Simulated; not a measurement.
# Br2Li2O4H8, PBE: a self-consistent calculation at fixed positions

Program: an electronic-structure code (development build), plane waves with its own PAW datasets. The cell comes from a database entry, at a slightly scaled volume.

## Input

Lengths are in Å, energies in eV and positions fractional. Keys for the starting density, mixing and convergence are left out.

```yaml
crystal:
  lattice:
    - [5.35781, 0.0, 0.0]
    - [2.674791, 5.887536, 0.0]
    - [0.896324, 2.744896, 5.796333]
  atoms:
    - { symbol: Br, position: [0.25544, 0.12204, 0.23322] }
    - { symbol: Br, position: [0.74456, 0.87796, 0.76678] }
    - { symbol: Li, position: [0.309, 0.378, 0.483] }
    - { symbol: Li, position: [0.691, 0.622, 0.517] }
    - { symbol: O, position: [0.9858, 0.7182, 0.2951] }
    - { symbol: O, position: [0.0142, 0.2818, 0.7049] }
    - { symbol: O, position: [0.6131, 0.4807, 0.2914] }
    - { symbol: O, position: [0.3869, 0.5193, 0.7086] }
    - { symbol: H, position: [0.978946, 0.862133, 0.315071] }
    - { symbol: H, position: [0.021054, 0.137867, 0.684929] }
    - { symbol: H, position: [0.808113, 0.371732, 0.301509] }
    - { symbol: H, position: [0.191887, 0.628268, 0.698491] }
    - { symbol: H, position: [0.58352, 0.622471, 0.138905] }
    - { symbol: H, position: [0.41648, 0.377529, 0.861095] }
    - { symbol: H, position: [0.967163, 0.779301, 0.127484] }
    - { symbol: H, position: [0.032837, 0.220699, 0.872516] }
kpoints:
  mp_grid: { grid: [4, 4, 3], shift: [0.0, 0.0, 0.0] }
magnetization:
  spin_polarized: false
scf:
  occupations: { method: fermi_dirac }
  lower_state_search: "off"
hamiltonian:
  pseudopotentials: { kind: paw }
  xc: pbe
basis:
  ecutwfc: 420
```

## Result

- Free energy: -8381.1929 eV per cell, -523.8246 eV per atom (its zero depends on the PAW datasets)
- Energy extrapolated to zero smearing: -8381.1929 eV per cell
- Valence electrons: 52
- k-points at the start of the run: 26
- Spin: not polarised

Electrons near each atom are the smooth valence density's integral over a sphere (radii in Å: Br 1.40, Li 1.40, O 0.95, H 0.66). The spheres may overlap, only waves up to 11 Å⁻¹ are summed, and the values aren't ionic charges.

| Atom | Electrons |
|---|---|
| Br 1 | 6.09 |
| Br 2 | 6.09 |
| Li 3 | 2.98 |
| Li 4 | 2.98 |
| O 5 | 6.00 |
| O 6 | 6.00 |
| O 7 | 5.99 |
| O 8 | 5.99 |
| H 9 | 1.01 |
| H 10 | 1.01 |
| H 11 | 1.02 |
| H 12 | 1.02 |
| H 13 | 1.01 |
| H 14 | 1.01 |
| H 15 | 1.01 |
| H 16 | 1.01 |

Long-wave Fourier components of the smooth valence density, as its integral over the cell times exp(-iG·r), in electrons:

| h k l | d, Å | Re | Im |
|---|---|---|---|
| 0 0 1 | 5.796 | -8.80 | 0.00 |
| 0 1 0 | 5.321 | -9.83 | 0.00 |
| 0 1 1 | 5.176 | 10.3 | 0.00 |
| 1 0 0 | 4.871 | 2.54 | 0.00 |
| 1 1 0 | 4.620 | -1.27 | 0.00 |
| 1 1 1 | 4.354 | -2.91 | 0.00 |
| 1 0 -1 | 3.834 | -0.35 | 0.00 |
| 1 0 1 | 3.632 | 1.02 | 0.00 |
| 0 1 -1 | 3.282 | 1.62 | 0.00 |
| 0 1 2 | 3.180 | -0.56 | 0.00 |
| 1 2 1 | 3.157 | 1.97 | 0.00 |
| 1 -1 -1 | 3.068 | 17.8 | 0.00 |
| 1 -1 0 | 3.042 | 13.7 | 0.00 |
| 0 2 1 | 2.942 | -5.69 | 0.00 |

This state isn't known to be the ground state.
